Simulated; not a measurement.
# Tl2Cl2O8, r2SCAN: a self-consistent calculation at fixed positions

Program: an electronic-structure code (development build), plane waves with its own PAW datasets. The cell is strained, with displaced atoms. It was generated, and needn't be a real material.

## Input

Lengths are in Å, energies in eV and positions fractional. Keys for the starting density, mixing and convergence are left out.

```yaml
crystal:
  lattice:
    - [-7.56079, 3.814814, 3.916887]
    - [3.826476, 0.140623, 3.868427]
    - [3.884142, 3.939349, 0.082958]
  atoms:
    - { symbol: Tl, position: [0.245413, 0.776944, 0.754522] }
    - { symbol: Tl, position: [0.73893, 0.252035, 0.241669] }
    - { symbol: Cl, position: [0.988846, 0.951818, 0.989077] }
    - { symbol: Cl, position: [0.506746, 0.536074, 0.472651] }
    - { symbol: O, position: [0.059161, 0.200423, 0.18664] }
    - { symbol: O, position: [0.560066, 0.652601, 0.735752] }
    - { symbol: O, position: [0.297305, 0.456668, 0.437465] }
    - { symbol: O, position: [0.81069, 0.889072, 0.986523] }
    - { symbol: O, position: [0.06174, 0.20499, 0.658454] }
    - { symbol: O, position: [0.578792, 0.675746, 0.178374] }
    - { symbol: O, position: [0.067091, 0.663394, 0.211108] }
    - { symbol: O, position: [0.55008, 0.234035, 0.683915] }
kpoints:
  mp_grid: { grid: [2, 4, 4], shift: [0.0, 0.5, 0.5] }
magnetization:
  spin_polarized: false
scf:
  occupations: { method: fermi_dirac }
  lower_state_search: "off"
hamiltonian:
  pseudopotentials: { kind: paw }
  xc: r2scan
basis:
  ecutwfc: 500
```

## Result

- Free energy: -29606.0966 eV per cell, -2467.1747 eV per atom (its zero depends on the PAW datasets)
- Energy extrapolated to zero smearing: -29606.0657 eV per cell
- Valence electrons: 88
- k-points at the start of the run: 16
- Spin: not polarised

Electrons near each atom are the smooth valence density's integral over a sphere (radii in Å: Tl 1.40, Cl 1.28, O 0.95). The spheres may overlap, only waves up to 11 Å⁻¹ are summed, and the values aren't ionic charges.

| Atom | Electrons |
|---|---|
| Tl 1 | 11.07 |
| Tl 2 | 11.08 |
| Cl 3 | 7.27 |
| Cl 4 | 7.61 |
| O 5 | 5.31 |
| O 6 | 5.46 |
| O 7 | 5.38 |
| O 8 | 5.62 |
| O 9 | 5.40 |
| O 10 | 5.56 |
| O 11 | 5.59 |
| O 12 | 5.77 |

Long-wave Fourier components of the smooth valence density, as its integral over the cell times exp(-iG·r), in electrons:

| h k l | d, Å | Re | Im |
|---|---|---|---|
| 1 0 0 | 8.886 | 0.03 | 0.44 |
| 1 -1 -1 | 4.677 | -2.43 | -3.38 |
| 0 0 1 | 4.653 | 1.34 | -2.18 |
| 0 1 0 | 4.592 | -4.09 | 2.37 |
| 0 1 1 | 4.560 | 4.91 | 17.4 |
| 2 0 0 | 4.443 | 4.36 | -17.2 |
| 1 0 -1 | 4.432 | 0.35 | 17.5 |
| 1 -1 0 | 4.344 | 6.72 | 10.4 |
| 1 0 1 | 3.869 | 24.0 | 1.86 |
| 1 1 0 | 3.858 | 24.2 | -0.52 |
| 2 -1 -1 | 3.816 | 21.8 | 2.54 |
| 1 1 1 | 3.632 | 1.39 | 2.72 |
| 2 0 -1 | 3.515 | 0.43 | -1.11 |
| 2 -1 0 | 3.453 | -0.61 | 5.65 |

This state isn't known to be the ground state.
